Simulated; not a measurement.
# Ag6BrIO2, a composed functional: a self-consistent calculation at fixed positions

Program: an electronic-structure code (development build), plane waves with its own PAW datasets. The cell is a crystal's, with a point defect. It was generated, and needn't be a real material.

## Input

Lengths are in Å, energies in eV and positions fractional. Keys for the starting density, mixing and convergence are left out.

```yaml
crystal:
  lattice:
    - [3.174062, 5.526896, -0.041953]
    - [-3.174219, 5.526987, -0.058574]
    - [0.014791, -0.05165, 5.855399]
  atoms:
    - { symbol: Ag, position: [0.141408, 0.179686, 0.2441] }
    - { symbol: Ag, position: [0.828358, 0.314641, 0.752538] }
    - { symbol: Ag, position: [0.664119, 0.163137, 0.247994] }
    - { symbol: Ag, position: [0.836629, 0.839226, 0.760405] }
    - { symbol: Ag, position: [0.156581, 0.661973, 0.255503] }
    - { symbol: Ag, position: [0.330683, 0.82508, 0.740135] }
    - { symbol: Br, position: [0.66504, 0.668187, 0.259547] }
    - { symbol: I, position: [0.33832, 0.334813, 0.733516] }
    - { symbol: O, position: [0.010606, 0.993358, 0.987912] }
    - { symbol: O, position: [0.000774, 0.980749, 0.499234] }
kpoints:
  mp_grid: { grid: [3, 3, 3], shift: [0.0, 0.0, 0.0] }
magnetization:
  spin_polarized: false
scf:
  occupations: { method: fermi_dirac }
  lower_state_search: "off"
hamiltonian:
  pseudopotentials: { kind: paw }
  xc:
    exchange: { pbe: { weight: 1.0, kappa: 1.261, mu: 0.2725 } }
    correlation: { pbe: { weight: 1.0, beta: 0.0826 } }
total_charge: 1
basis:
  ecutwfc: 420
```

## Result

- Free energy: -57332.0420 eV per cell, -5733.2042 eV per atom (its zero depends on the PAW datasets)
- Energy extrapolated to zero smearing: -57331.9673 eV per cell
- Valence electrons: 149
- k-points at the start of the run: 14
- Spin: not polarised

Electrons near each atom are the smooth valence density's integral over a sphere (radii in Å: Ag 1.40, Br 1.40, I 1.40, O 0.95). The spheres may overlap, only waves up to 11 Å⁻¹ are summed, and the values aren't ionic charges.

| Atom | Electrons |
|---|---|
| Ag 1 | 17.81 |
| Ag 2 | 17.85 |
| Ag 3 | 17.79 |
| Ag 4 | 17.86 |
| Ag 5 | 17.82 |
| Ag 6 | 17.85 |
| Br 7 | 5.92 |
| I 8 | 14.95 |
| O 9 | 5.51 |
| O 10 | 5.51 |

Long-wave Fourier components of the smooth valence density, as its integral over the cell times exp(-iG·r), in electrons:

| h k l | d, Å | Re | Im |
|---|---|---|---|
| 0 0 1 | 5.855 | -1.28 | 9.20 |
| 1 1 0 | 5.526 | 21.4 | 11.3 |
| 1 0 0 | 5.505 | 20.4 | -5.98 |
| 0 1 0 | 5.505 | 18.0 | -8.11 |
| 1 1 -1 | 4.055 | -9.84 | -1.96 |
| 0 1 -1 | 4.037 | 12.8 | 0.45 |
| 1 0 -1 | 4.019 | 11.7 | 9.00 |
| 1 0 1 | 4.002 | -8.05 | -3.86 |
| 0 1 1 | 3.984 | -9.97 | -2.11 |
| 1 1 1 | 3.983 | 8.96 | -0.04 |
| 2 1 0 | 3.187 | -3.43 | -0.10 |
| 1 2 0 | 3.186 | -3.06 | -0.78 |
| 1 -1 0 | 3.174 | -3.83 | 3.34 |
| 0 0 2 | 2.927 | -77.9 | -0.89 |

This state isn't known to be the ground state.
